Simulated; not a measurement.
# As2La2, a composed functional with spin-orbit coupling: a self-consistent calculation at fixed positions

Program: an electronic-structure code (development build), plane waves with its own PAW datasets. The cell is strained, with displaced atoms. It was generated, and needn't be a real material.

## Input

Lengths are in Å, energies in eV and positions fractional. Keys for the starting density, mixing and convergence are left out.

```yaml
crystal:
  lattice:
    - [-2.999469, -0.00243, 3.014708]
    - [2.984494, -0.016878, 2.999733]
    - [-0.014448, 6.008031, -0.019307]
  atoms:
    - { symbol: As, position: [0.957809, 0.014214, 0.007789] }
    - { symbol: As, position: [0.523188, 0.521848, 0.464914] }
    - { symbol: La, position: [0.012807, 0.041091, 0.501223] }
    - { symbol: La, position: [0.488019, 0.54216, 0.002768] }
kpoints:
  mp_grid: { grid: [3, 3, 2], shift: [0, 0, 0] }
magnetization:
  noncollinear: true
  spin_orbit: true
scf:
  occupations: { method: fermi_dirac }
hamiltonian:
  pseudopotentials: { kind: paw_fr }
  xc:
    exchange: pbe
    correlation: pbe
    exx: { coeff: 0.206, omega: 0.21 }
basis:
  ecutwfc: 420
```

## Result

The hybrid ran on the mesh above. Its free energy and density were then corrected to a 4×4×3 mesh, by adding the change that a PBE run showed between the two meshes.

- Free energy: -22226.2407 eV per cell, -5556.5602 eV per atom (its zero depends on the PAW datasets)
- Valence electrons: 52
- k-points at the start of the run: 10
- Spin: spinor wavefunctions, with every site's spin moment under 0.01 μB

Electrons near each atom are the smooth valence density's integral over a sphere (radii in Å: As 1.40, La 1.40). The spheres may overlap, only waves up to 11 Å⁻¹ are summed, and the values aren't ionic charges.

| Atom | Electrons |
|---|---|
| As 1 | 14.31 |
| As 2 | 14.32 |
| La 3 | 8.19 |
| La 4 | 8.23 |

Long-wave Fourier components of the smooth valence density, as its integral over the cell times exp(-iG·r), in electrons:

| h k l | d, Å | Re | Im |
|---|---|---|---|
| 0 0 1 | 6.008 | 0.33 | -3.74 |
| 1 0 0 | 4.253 | -0.32 | 4.04 |
| 0 1 0 | 4.231 | 0.06 | 0.63 |
| 1 0 -1 | 3.473 | 11.0 | -0.66 |
| 0 1 -1 | 3.473 | 11.9 | -1.88 |
| 1 0 1 | 3.469 | 12.0 | 3.38 |
| 0 1 1 | 3.447 | 12.5 | 2.10 |
| 1 1 0 | 3.007 | 27.5 | -3.09 |
| 0 0 2 | 3.004 | 27.2 | 3.19 |
| 1 -1 0 | 2.992 | 27.3 | 5.43 |
| 1 1 -1 | 2.696 | 1.03 | 7.09 |
| 1 -1 1 | 2.683 | -0.34 | 1.34 |
| 1 1 1 | 2.682 | 0.05 | 2.22 |
| 1 -1 -1 | 2.673 | -0.65 | 6.28 |

This state isn't known to be the ground state.
